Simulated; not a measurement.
# DyN2Mn3Zn, a composed functional +U: a self-consistent calculation at fixed positions

Program: an electronic-structure code (development build), plane waves with its own PAW datasets. The cell is a stack of two films. It was generated, and needn't be a real material.

## Input

Lengths are in Å, energies in eV and positions fractional. Keys for the starting density, mixing and convergence are left out.

```yaml
crystal:
  lattice:
    - [3.802186, -0.001962, 0.004847]
    - [0.896458, -3.556727, -0.003351]
    - [0.010199, 0.010086, 7.971669]
  atoms:
    - { symbol: Dy, position: [0.952415, 0.842335, 0.227523], spin: 5.0 }
    - { symbol: "N", position: [0.272211, 0.198171, 0.073054] }
    - { symbol: Mn, position: [0.319064, 0.309058, 0.506206], spin: 4.5 }
    - { symbol: Mn, position: [0.315209, 0.782776, 0.813704], spin: 4.5 }
    - { symbol: Mn, position: [0.807496, 0.279067, 0.811919], spin: 4.5 }
    - { symbol: Zn, position: [0.795102, 0.794233, 0.512788] }
    - { symbol: "N", position: [0.299639, 0.293401, 0.814168] }
kpoints:
  mp_grid: { grid: [5, 5, 3], shift: [0.5, 0.5, 0.5] }
magnetization:
  spin_polarized: true
scf:
  occupations: { method: fermi_dirac, width: 0.0363 }
hamiltonian:
  pseudopotentials: { kind: paw }
  xc: { exchange: r2scan, correlation: pbe }
  hubbard:
    projectors: all-electron-ortho-atomic
    sites:
      - { species: Dy, l: f, u_eff: 4.5 }
      - { species: Mn, l: d, u_eff: 3.53 }
basis:
  ecutwfc: 500
```

## Result

- Free energy: -26414.7918 eV per cell, -3773.5417 eV per atom (its zero depends on the PAW datasets)
- Energy extrapolated to zero smearing: -26414.7851 eV per cell
- Valence electrons: 87
- k-points at the start of the run: 38
- Spin: collinear
- Total spin moment of the cell: about -0.8 μB

Electrons near each atom are the smooth valence density's integral over a sphere (radii in Å: Dy 1.40, N 1.02, Mn 1.40, Zn 1.40). The spheres may overlap, only waves up to 11 Å⁻¹ are summed, and the values aren't ionic charges. The spin moments are the program's own, from other spheres that don't overlap.

| Atom | Electrons | Spin moment, μB |
|---|---|---|
| Dy 1 | 17.77 | -5.04 |
| N 2 | 4.57 | -0.14 |
| Mn 3 | 14.16 | 4.12 |
| Mn 4 | 15.23 | -3.26 |
| Mn 5 | 14.93 | 3.51 |
| Zn 6 | 11.80 | -0.01 |
| N 7 | 5.27 | -0.11 |

Long-wave Fourier components of the smooth valence density, as its integral over the cell times exp(-iG·r), in electrons:

| h k l | d, Å | Re | Im |
|---|---|---|---|
| 0 0 1 | 7.972 | -5.78 | 11.5 |
| 0 0 2 | 3.986 | -9.91 | 10.0 |
| 1 0 0 | 3.686 | 9.14 | -4.74 |
| 0 1 0 | 3.556 | 6.57 | 2.59 |
| 1 0 1 | 3.350 | 7.67 | -16.9 |
| 1 0 -1 | 3.342 | -2.23 | 11.1 |
| 0 1 -1 | 3.251 | -9.09 | 7.04 |
| 0 1 1 | 3.245 | 15.6 | -9.68 |
| 1 1 0 | 2.945 | 0.19 | 13.7 |
| 1 1 1 | 2.763 | 35.1 | -3.62 |
| 1 1 -1 | 2.762 | -2.06 | -23.8 |
| 1 0 2 | 2.711 | -10.6 | -8.31 |
| 1 0 -2 | 2.702 | -12.9 | -0.65 |
| 0 0 3 | 2.657 | -42.0 | 1.53 |

This state isn't known to be the ground state. An open f shell has many self-consistent states, and a run often ends in a higher one.
